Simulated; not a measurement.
# Na6P2S8, a composed functional: a self-consistent calculation at fixed positions

Program: an electronic-structure code (development build), plane waves with its own PAW datasets. The cell matches entry 7229732 of the Crystallography Open Database, at 1.045 times its volume per atom.

## Input

Lengths are in Å, energies in eV and positions fractional. Keys for the starting density, mixing and convergence are left out.

```yaml
crystal:
  lattice:
    - [7.061724, 0.0, 0.0]
    - [0.0, 7.061724, 0.0]
    - [0.0, 0.0, 7.188067]
  atoms:
    - { symbol: Na, position: [0.0, 0.5, 0.4281] }
    - { symbol: Na, position: [0.5, 0.0, 0.5719] }
    - { symbol: Na, position: [0.5, 0.0, 0.0719] }
    - { symbol: Na, position: [0.0, 0.5, 0.9281] }
    - { symbol: Na, position: [0.0, 0.0, 0.0] }
    - { symbol: Na, position: [0.5, 0.5, 0.5] }
    - { symbol: P, position: [0.0, 0.0, 0.5] }
    - { symbol: P, position: [0.5, 0.5, 0.0] }
    - { symbol: S, position: [0.31409, 0.34547, 0.16605] }
    - { symbol: S, position: [0.34547, 0.68591, 0.83395] }
    - { symbol: S, position: [0.68591, 0.65453, 0.16605] }
    - { symbol: S, position: [0.65453, 0.31409, 0.83395] }
    - { symbol: S, position: [0.81409, 0.15453, 0.33395] }
    - { symbol: S, position: [0.84547, 0.81409, 0.66605] }
    - { symbol: S, position: [0.18591, 0.84547, 0.33395] }
    - { symbol: S, position: [0.15453, 0.18591, 0.66605] }
kpoints:
  mp_grid: { grid: [3, 3, 3], shift: [0.0, 0.0, 0.0] }
magnetization:
  spin_polarized: false
scf:
  occupations: { method: fermi_dirac }
  lower_state_search: "off"
hamiltonian:
  pseudopotentials: { kind: paw }
  xc: { exchange: r2scan, correlation: pbe }
basis:
  ecutwfc: 500
```

## Result

- Free energy: -17714.5713 eV per cell, -1107.1607 eV per atom (its zero depends on the PAW datasets)
- Energy extrapolated to zero smearing: -17714.5713 eV per cell
- Valence electrons: 112
- k-points at the start of the run: 6
- Spin: not polarised

Electrons near each atom are the smooth valence density's integral over a sphere (radii in Å: Na 1.40, P 1.39, S 1.32). The spheres may overlap, only waves up to 11 Å⁻¹ are summed, and the values aren't ionic charges.

| Atom | Electrons |
|---|---|
| Na 1 | 8.21 |
| Na 2 | 8.21 |
| Na 3 | 8.21 |
| Na 4 | 8.21 |
| Na 5 | 8.18 |
| Na 6 | 8.18 |
| P 7 | 5.36 |
| P 8 | 5.36 |
| S 9 | 5.46 |
| S 10 | 5.46 |
| S 11 | 5.46 |
| S 12 | 5.46 |
| S 13 | 5.46 |
| S 14 | 5.46 |
| S 15 | 5.46 |
| S 16 | 5.46 |

Long-wave Fourier components of the smooth valence density, as its integral over the cell times exp(-iG·r), in electrons:

| h k l | d, Å | Re | Im |
|---|---|---|---|
| 0 1 1 | 5.037 | 0.18 | 0.00 |
| 0 1 -1 | 5.037 | 0.18 | 0.00 |
| 1 0 1 | 5.037 | 0.18 | 0.00 |
| 1 0 -1 | 5.037 | 0.18 | 0.00 |
| 1 1 0 | 4.993 | -1.01 | 0.00 |
| 1 -1 0 | 4.993 | -1.01 | 0.00 |
| 0 0 2 | 3.594 | 22.5 | 0.00 |
| 0 2 0 | 3.531 | 32.4 | 0.00 |
| 2 0 0 | 3.531 | 32.4 | 0.00 |
| 0 1 2 | 3.203 | 0.00 | -19.7 |
| 0 1 -2 | 3.203 | 0.00 | 19.7 |
| 1 0 2 | 3.203 | 0.00 | 19.7 |
| 1 0 -2 | 3.203 | 0.00 | -19.7 |
| 0 2 1 | 3.169 | 0.00 | -3.39 |

This state isn't known to be the ground state.
